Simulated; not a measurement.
# Mn10C4, PBEsol: a self-consistent calculation at fixed positions

Program: an electronic-structure code (development build), plane waves with its own PAW datasets. The cell is a slab in vacuum. It was generated, and needn't be a real material.

## Input

Lengths are in Å, energies in eV and positions fractional. Keys for the starting density, mixing and convergence are left out.

```yaml
crystal:
  lattice:
    - [4.576, 0.0, 0.0]
    - [2.1941, 5.966442, 0.0]
    - [0.0, 0.0, 21.65621454]
  atoms:
    - { symbol: Mn, position: [0.982047, 0.289095, 0.57971383] }
    - { symbol: Mn, position: [0.202449, 0.828085, 0.43375812] }
    - { symbol: Mn, position: [0.019149, 0.889247, 0.54673816] }
    - { symbol: Mn, position: [0.814161, 0.222577, 0.46207365] }
    - { symbol: Mn, position: [0.378742, 0.573755, 0.60750297] }
    - { symbol: Mn, position: [0.809255, 0.573166, 0.40493413] }
    - { symbol: Mn, position: [0.644974, 0.614303, 0.51817454] }
    - { symbol: Mn, position: [0.176275, 0.505782, 0.49483517] }
    - { symbol: Mn, position: [0.582781, 0.997652, 0.39249704] }
    - { symbol: Mn, position: [0.424856, 0.058982, 0.50642703] }
    - { symbol: C, position: [0.187916, 0.260707, 0.43102902] }
    - { symbol: C, position: [0.413365, 0.879362, 0.57958176] }
    - { symbol: C, position: [0.822949, 0.81358, 0.46541687] }
    - { symbol: C, position: [0.585804, 0.315978, 0.54420999] }
kpoints:
  mp_grid: { grid: [4, 3, 1], shift: [0.5, 0.5, 0.0] }
magnetization:
  spin_polarized: false
scf:
  occupations: { method: methfessel_paxton, width: 0.0111 }
  lower_state_search: "off"
hamiltonian:
  pseudopotentials: { kind: paw }
  xc: pbesol
efield:
  axis: 3
  dipole_correction: true
basis:
  ecutwfc: 420
```

## Result

- Free energy: -39658.2742 eV per cell, -2832.7339 eV per atom (its zero depends on the PAW datasets)
- Energy extrapolated to zero smearing: -39658.2743 eV per cell
- Valence electrons: 166
- k-points at the start of the run: 6
- Spin: not polarised

Electrons near each atom are the smooth valence density's integral over a sphere (radii in Å: Mn 1.40, C 1.06). The spheres may overlap, only waves up to 11 Å⁻¹ are summed, and the values aren't ionic charges.

| Atom | Electrons |
|---|---|
| Mn 1 | 14.59 |
| Mn 2 | 14.83 |
| Mn 3 | 14.94 |
| Mn 4 | 15.02 |
| Mn 5 | 14.55 |
| Mn 6 | 14.58 |
| Mn 7 | 15.29 |
| Mn 8 | 15.16 |
| Mn 9 | 14.58 |
| Mn 10 | 15.25 |
| C 11 | 3.69 |
| C 12 | 3.68 |
| C 13 | 4.00 |
| C 14 | 3.84 |

Long-wave Fourier components of the smooth valence density, as its integral over the cell times exp(-iG·r), in electrons:

| h k l | d, Å | Re | Im |
|---|---|---|---|
| 0 0 1 | 21.656 | -150 | -4.17 |
| 0 0 2 | 10.828 | 109 | 6.39 |
| 0 0 3 | 7.219 | -57.0 | -5.67 |
| 0 1 0 | 5.966 | -3.66 | 9.89 |
| 0 1 1 | 5.752 | 6.10 | -18.3 |
| 0 1 -1 | 5.752 | -0.54 | 2.22 |
| 0 0 4 | 5.414 | 12.3 | 2.36 |
| 0 1 2 | 5.226 | -6.05 | 18.7 |
| 0 1 -2 | 5.226 | 4.80 | -12.0 |
| 0 1 3 | 4.599 | 3.81 | -10.9 |
| 0 1 -3 | 4.599 | -6.98 | 14.9 |
| 0 0 5 | 4.331 | 14.1 | 2.20 |
| 1 0 0 | 4.295 | 2.15 | 1.54 |
| 1 1 0 | 4.250 | 3.41 | -11.6 |

This state isn't known to be the ground state.
